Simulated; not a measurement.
# Sr4Fe2F2N6Tl4O2, PBE: a self-consistent calculation at fixed positions

Program: an electronic-structure code (development build), plane waves with its own PAW datasets. The cell is a stack of two films. It was generated, and needn't be a real material.

## Input

Lengths are in Å, energies in eV and positions fractional. Keys for the starting density, mixing and convergence are left out.

```yaml
crystal:
  lattice:
    - [3.871115, 0.023117, 0.005448]
    - [-0.838048, 13.246613, -0.100414]
    - [0.010977, -0.057084, 7.74022]
  atoms:
    - { symbol: Sr, position: [0.881546, 0.891258, 0.133062] }
    - { symbol: Sr, position: [0.369631, 0.648514, 0.424661] }
    - { symbol: Sr, position: [0.850602, 0.164196, 0.154684] }
    - { symbol: Sr, position: [0.342975, 0.389877, 0.42579] }
    - { symbol: Fe, position: [0.351528, 0.043888, 0.414208] }
    - { symbol: Fe, position: [0.870552, 0.499344, 0.141379] }
    - { symbol: F, position: [0.356884, 0.845034, 0.434977] }
    - { symbol: F, position: [0.878182, 0.705112, 0.126196] }
    - { symbol: "N", position: [0.355016, 0.020102, 0.150541] }
    - { symbol: "N", position: [0.847545, 0.023219, 0.426164] }
    - { symbol: "N", position: [0.85141, 0.519572, 0.420773] }
    - { symbol: "N", position: [0.388692, 0.526233, 0.141518] }
    - { symbol: "N", position: [0.371207, 0.188803, 0.424573] }
    - { symbol: "N", position: [0.879189, 0.353067, 0.143403] }
    - { symbol: Tl, position: [0.005364, 0.576355, 0.67992] }
    - { symbol: Tl, position: [0.666468, 0.82642, 0.834442] }
    - { symbol: Tl, position: [0.779545, 0.06774, 0.633557] }
    - { symbol: Tl, position: [0.884927, 0.315392, 0.899307] }
    - { symbol: O, position: [0.216216, 0.94134, 0.736942] }
    - { symbol: O, position: [0.424548, 0.439197, 0.78899] }
kpoints:
  mp_grid: { grid: [5, 2, 3], shift: [0.5, 0.5, 0.5] }
magnetization:
  spin_polarized: false
scf:
  occupations: { method: fermi_dirac }
  lower_state_search: "off"
hamiltonian:
  pseudopotentials: { kind: paw }
  xc: pbe
basis:
  ecutwfc: 420
```

## Result

- Free energy: -73958.7351 eV per cell, -3697.9368 eV per atom (its zero depends on the PAW datasets)
- Energy extrapolated to zero smearing: -73958.5162 eV per cell
- Valence electrons: 180
- k-points at the start of the run: 15
- Spin: not polarised

Electrons near each atom are the smooth valence density's integral over a sphere (radii in Å: Sr 1.40, Fe 1.40, F 0.96, N 1.02, Tl 1.40, O 0.95). The spheres may overlap, only waves up to 11 Å⁻¹ are summed, and the values aren't ionic charges.

| Atom | Electrons |
|---|---|
| Sr 1 | 8.17 |
| Sr 2 | 8.17 |
| Sr 3 | 8.13 |
| Sr 4 | 8.07 |
| Fe 5 | 16.31 |
| Fe 6 | 15.88 |
| F 7 | 6.63 |
| F 8 | 6.64 |
| N 9 | 4.60 |
| N 10 | 5.12 |
| N 11 | 4.73 |
| N 12 | 4.56 |
| N 13 | 4.53 |
| N 14 | 4.80 |
| Tl 15 | 11.37 |
| Tl 16 | 11.25 |
| Tl 17 | 11.90 |
| Tl 18 | 11.47 |
| O 19 | 5.39 |
| O 20 | 5.39 |

Long-wave Fourier components of the smooth valence density, as its integral over the cell times exp(-iG·r), in electrons:

| h k l | d, Å | Re | Im |
|---|---|---|---|
| 0 1 0 | 13.250 | 0.65 | -0.77 |
| 0 0 1 | 7.740 | -10.1 | -18.7 |
| 0 1 -1 | 6.727 | -13.4 | -2.89 |
| 0 1 1 | 6.640 | -23.5 | 2.74 |
| 0 2 0 | 6.625 | 37.7 | -0.21 |
| 0 2 -1 | 5.070 | -7.79 | 33.7 |
| 0 2 1 | 4.996 | -28.9 | 15.0 |
| 0 3 0 | 4.417 | -4.60 | -8.26 |
| 0 0 2 | 3.870 | -1.95 | -4.26 |
| 1 0 0 | 3.865 | 10.5 | 12.4 |
| 0 3 -1 | 3.861 | -5.28 | 5.49 |
| 0 3 1 | 3.812 | -20.6 | 14.7 |
| 1 -1 0 | 3.769 | -18.7 | -5.42 |
| 0 1 -2 | 3.730 | 1.07 | -17.8 |

This state isn't known to be the ground state.
